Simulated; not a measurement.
# K2Sn2As2, r2SCAN: a self-consistent calculation at fixed positions

Program: an electronic-structure code (development build), plane waves with its own PAW datasets. The cell is strained, with displaced atoms. It was generated, and needn't be a real material.

## Input

Lengths are in Å, energies in eV and positions fractional. Keys for the starting density, mixing and convergence are left out.

```yaml
crystal:
  lattice:
    - [4.088858, 0.003144, -0.014701]
    - [-2.041707, 3.528448, 0.001788]
    - [-0.045929, -0.020065, 12.791494]
  atoms:
    - { symbol: K, position: [0.271982, 0.692547, 0.986918] }
    - { symbol: K, position: [0.664389, 0.305713, 0.503961] }
    - { symbol: Sn, position: [0.037381, 0.992404, 0.284204] }
    - { symbol: Sn, position: [0.984193, 0.964205, 0.775328] }
    - { symbol: As, position: [0.2646, 0.707414, 0.665374] }
    - { symbol: As, position: [0.716879, 0.351396, 0.174991] }
kpoints:
  mp_grid: { grid: [5, 5, 2], shift: [0.5, 0.0, 0.0] }
magnetization:
  spin_polarized: false
scf:
  occupations: { method: fermi_dirac }
  lower_state_search: "off"
hamiltonian:
  pseudopotentials: { kind: paw }
  xc: r2scan
basis:
  ecutwfc: 500
```

## Result

- Free energy: -24893.4277 eV per cell, -4148.9046 eV per atom (its zero depends on the PAW datasets)
- Energy extrapolated to zero smearing: -24893.4260 eV per cell
- Valence electrons: 76
- k-points at the start of the run: 26
- Spin: not polarised

Electrons near each atom are the smooth valence density's integral over a sphere (radii in Å: K 1.40, Sn 1.40, As 1.40). The spheres may overlap, only waves up to 11 Å⁻¹ are summed, and the values aren't ionic charges.

| Atom | Electrons |
|---|---|
| K 1 | 7.85 |
| K 2 | 7.88 |
| Sn 3 | 12.20 |
| Sn 4 | 12.28 |
| As 5 | 14.20 |
| As 6 | 14.07 |

Long-wave Fourier components of the smooth valence density, as the integral over the cell of the density times exp(-iG·r), in electrons:

| h k l | d, Å | Re | Im |
|---|---|---|---|
| 0 0 1 | 12.791 | -1.55 | 0.61 |
| 0 0 2 | 6.396 | -22.1 | -13.2 |
| 0 0 3 | 4.264 | 1.41 | 3.29 |
| 1 0 0 | 3.541 | 11.3 | -2.20 |
| 1 -1 0 | 3.536 | -8.45 | -9.84 |
| 0 1 0 | 3.530 | 4.76 | 4.23 |
| 1 0 -1 | 3.419 | -15.2 | -0.61 |
| 1 -1 -1 | 3.412 | 12.3 | 4.27 |
| 0 1 -1 | 3.405 | 16.8 | -1.63 |
| 1 0 1 | 3.405 | 17.5 | 2.01 |
| 1 -1 1 | 3.404 | -12.0 | -0.79 |
| 0 1 1 | 3.400 | -20.9 | 4.32 |
| 0 0 4 | 3.198 | 13.6 | 8.39 |
| 1 0 -2 | 3.108 | -17.8 | -9.33 |

This state isn't known to be the ground state.
